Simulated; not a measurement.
# SnTl2Cl6, a composed functional: a self-consistent calculation at fixed positions

Program: an electronic-structure code (development build), plane waves with its own PAW datasets. The cell is disordered. It was generated, and needn't be a real material.

## Input

Lengths are in Å, energies in eV and positions fractional. Keys for the starting density, mixing and convergence are left out.

```yaml
crystal:
  lattice:
    - [6.327358, -1.063826, 0.954788]
    - [-0.224123, 6.268695, -1.069371]
    - [-0.265268, 0.321631, 7.027708]
  atoms:
    - { symbol: Sn, position: [0.071674, 0.068948, 0.552033] }
    - { symbol: Tl, position: [0.460562, 0.760495, 0.362025] }
    - { symbol: Tl, position: [0.902558, 0.512338, 0.406104] }
    - { symbol: Cl, position: [0.457713, 0.244196, 0.244083] }
    - { symbol: Cl, position: [0.360338, 0.502991, 0.749405] }
    - { symbol: Cl, position: [0.598807, 0.151367, 0.703376] }
    - { symbol: Cl, position: [0.150632, 0.995063, 0.981443] }
    - { symbol: Cl, position: [0.697972, 0.825918, 0.932211] }
    - { symbol: Cl, position: [0.92495, 0.435004, 0.935632] }
kpoints:
  mp_grid: { grid: [3, 3, 3], shift: [0.5, 0.0, 0.0] }
magnetization:
  spin_polarized: false
scf:
  occupations: { method: methfessel_paxton, width: 0.0596 }
  lower_state_search: "off"
hamiltonian:
  pseudopotentials: { kind: paw }
  xc: { exchange: { pbe: 0.32, rpw86: 0.68 }, correlation: pbesol }
basis:
  ecutwfc: 420
```

## Result

- Free energy: -35660.0758 eV per cell, -3962.2306 eV per atom (its zero depends on the PAW datasets)
- Energy extrapolated to zero smearing: -35660.0755 eV per cell
- Valence electrons: 82
- k-points at the start of the run: 14
- Spin: not polarised

Electrons near each atom are the smooth valence density's integral over a sphere (radii in Å: Sn 1.40, Tl 1.40, Cl 1.28). The spheres may overlap, only waves up to 11 Å⁻¹ are summed, and the values aren't ionic charges.

| Atom | Electrons |
|---|---|
| Sn 1 | 11.79 |
| Tl 2 | 11.09 |
| Tl 3 | 11.07 |
| Cl 4 | 6.07 |
| Cl 5 | 6.00 |
| Cl 6 | 6.02 |
| Cl 7 | 5.99 |
| Cl 8 | 5.96 |
| Cl 9 | 6.00 |

Long-wave Fourier components of the smooth valence density, as its integral over the cell times exp(-iG·r), in electrons:

| h k l | d, Å | Re | Im |
|---|---|---|---|
| 0 0 1 | 6.966 | -11.9 | 0.88 |
| 1 0 0 | 6.308 | 1.27 | -0.78 |
| 0 1 0 | 6.174 | 1.51 | -1.04 |
| 1 -1 0 | 4.967 | 0.94 | -0.90 |
| 0 1 -1 | 4.873 | -6.17 | -4.18 |
| 1 0 1 | 4.870 | -2.51 | 8.04 |
| 1 0 -1 | 4.503 | -2.35 | -2.03 |
| 0 1 1 | 4.404 | 6.96 | 5.83 |
| 1 -1 1 | 4.350 | -3.88 | 5.06 |
| 1 1 0 | 4.010 | -2.86 | -14.3 |
| 1 -1 -1 | 3.795 | 4.84 | -7.42 |
| 1 1 -1 | 3.500 | 3.27 | 2.03 |
| 0 0 2 | 3.483 | 6.91 | 14.0 |
| 1 1 1 | 3.451 | -12.0 | 14.0 |

This state isn't known to be the ground state.
